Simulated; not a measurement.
# In2Ag2Te4, a composed functional: a self-consistent calculation at fixed positions

Program: an electronic-structure code (development build), plane waves with its own PAW datasets. The cell is a known structure type with other elements put in, at an estimated volume. It was generated, and needn't be a real material.

## Input

Lengths are in Å, energies in eV and positions fractional. Keys for the starting density, mixing and convergence are left out.

```yaml
crystal:
  lattice:
    - [0.0, 6.425258, 0.0]
    - [6.425258, 0.0, 0.0]
    - [3.212629, 3.212629, -6.15622]
  atoms:
    - { symbol: In, position: [0.5, 0.5, 0.0] }
    - { symbol: In, position: [0.25, 0.75, 0.5] }
    - { symbol: Ag, position: [0.0, 0.0, 0.0] }
    - { symbol: Ag, position: [0.75, 0.25, 0.5] }
    - { symbol: Te, position: [0.375, 0.375, 0.75] }
    - { symbol: Te, position: [0.625, 0.125, 0.25] }
    - { symbol: Te, position: [0.875, 0.875, 0.75] }
    - { symbol: Te, position: [0.125, 0.625, 0.25] }
kpoints:
  mp_grid: { grid: [3, 3, 3], shift: [0.0, 0.0, 0.0] }
magnetization:
  spin_polarized: false
scf:
  occupations: { method: gaussian, width: 0.0101 }
  lower_state_search: "off"
hamiltonian:
  pseudopotentials: { kind: paw }
  xc:
    exchange: { pbe: { weight: 1.0, kappa: 0.772, mu: 0.2117 } }
    correlation: pbe
basis:
  ecutwfc: 420
```

## Result

- Free energy: -54240.5111 eV per cell, -6780.0639 eV per atom (its zero depends on the PAW datasets)
- Energy extrapolated to zero smearing: -54240.5111 eV per cell
- Valence electrons: 128
- k-points at the start of the run: 6
- Spin: not polarised

Electrons near each atom are the smooth valence density's integral over a sphere (radii in Å: In 1.40, Ag 1.40, Te 1.40). The spheres may overlap, only waves up to 11 Å⁻¹ are summed, and the values aren't ionic charges.

| Atom | Electrons |
|---|---|
| In 1 | 11.53 |
| In 2 | 11.53 |
| Ag 3 | 18.11 |
| Ag 4 | 18.11 |
| Te 5 | 14.21 |
| Te 6 | 14.21 |
| Te 7 | 14.21 |
| Te 8 | 14.21 |

Long-wave Fourier components of the smooth valence density, as its integral over the cell times exp(-iG·r), in electrons:

| h k l | d, Å | Re | Im |
|---|---|---|---|
| 0 1 0 | 5.696 | 5.98 | -5.98 |
| 0 1 1 | 5.696 | 5.98 | 5.98 |
| 1 0 0 | 5.696 | 5.98 | 5.98 |
| 1 0 1 | 5.696 | 5.98 | -5.98 |
| 1 1 0 | 3.656 | 46.0 | 43.8 |
| 1 1 2 | 3.656 | 46.0 | -43.8 |
| 1 -1 1 | 3.656 | 46.0 | 43.8 |
| 1 -1 -1 | 3.656 | 46.0 | -43.8 |
| 0 1 2 | 3.459 | 5.50 | -5.50 |
| 0 1 -1 | 3.459 | 5.50 | 5.50 |
| 1 0 2 | 3.459 | 5.50 | 5.50 |
| 1 0 -1 | 3.459 | 5.50 | -5.50 |
| 0 2 1 | 3.213 | 2.61 | 0.00 |
| 2 0 1 | 3.213 | 2.61 | 0.00 |

This state isn't known to be the ground state.
